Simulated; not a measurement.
# W2B4, PBE0: a self-consistent calculation at fixed positions

Program: an electronic-structure code (development build), plane waves with its own PAW datasets. The cell is strained, with displaced atoms. It was generated, and needn't be a real material.

## Input

Lengths are in Å, energies in eV and positions fractional. Keys for the starting density, mixing and convergence are left out.

```yaml
crystal:
  lattice:
    - [4.410997, 2.54796, 0.011168]
    - [-1.464285, 2.537485, 0.000559]
    - [0.005357, 0.003745, 2.975745]
  atoms:
    - { symbol: W, position: [0.024601, 0.000563, 0.93079] }
    - { symbol: W, position: [0.505771, 0.538466, 0.993687] }
    - { symbol: B, position: [0.1627, 0.500626, 0.495921] }
    - { symbol: B, position: [0.663323, 0.002657, 0.517791] }
    - { symbol: B, position: [0.34192, 0.038798, 0.479671] }
    - { symbol: B, position: [0.839142, 0.446965, 0.481241] }
kpoints:
  mp_grid: { grid: [2, 4, 4], shift: [0, 0, 0] }
magnetization:
  spin_polarized: false
scf:
  occupations: { method: fermi_dirac }
hamiltonian:
  pseudopotentials: { kind: paw }
  xc: pbe0
basis:
  ecutwfc: 420
```

## Result

The hybrid ran on the mesh above. Its free energy and density were then corrected to a 4×6×6 mesh, by adding the change that a PBE run showed between the two meshes.

- Free energy: -21388.4641 eV per cell, -3564.7440 eV per atom (its zero depends on the PAW datasets)
- Valence electrons: 40
- k-points at the start of the run: 20
- Spin: not polarised

Electrons near each atom are the smooth valence density's integral over a sphere (radii in Å: W 1.40, B 1.15). The spheres may overlap, only waves up to 11 Å⁻¹ are summed, and the values aren't ionic charges.

| Atom | Electrons |
|---|---|
| W 1 | 13.65 |
| W 2 | 13.54 |
| B 3 | 4.22 |
| B 4 | 4.13 |
| B 5 | 4.19 |
| B 6 | 4.08 |

Long-wave Fourier components of the smooth valence density, as its integral over the cell times exp(-iG·r), in electrons:

| h k l | d, Å | Re | Im |
|---|---|---|---|
| 1 0 0 | 5.094 | -0.15 | -1.28 |
| 0 0 1 | 2.976 | 8.25 | 3.23 |
| 0 1 0 | 2.930 | 0.27 | 0.84 |
| 1 0 1 | 2.574 | -0.37 | 1.64 |
| 1 0 -1 | 2.564 | -0.89 | -2.94 |
| 2 0 0 | 2.547 | 9.69 | -2.26 |
| 1 1 0 | 2.540 | 9.40 | -2.56 |
| 1 -1 0 | 2.539 | 9.27 | 0.49 |
| 0 1 1 | 2.088 | -0.37 | 3.24 |
| 0 1 -1 | 2.087 | -0.22 | -0.28 |
| 2 0 1 | 1.939 | 8.30 | 0.37 |
| 1 1 1 | 1.934 | 7.85 | 0.14 |
| 1 -1 1 | 1.933 | 7.96 | 1.84 |
| 2 0 -1 | 1.931 | 6.89 | -2.85 |

This state isn't known to be the ground state.
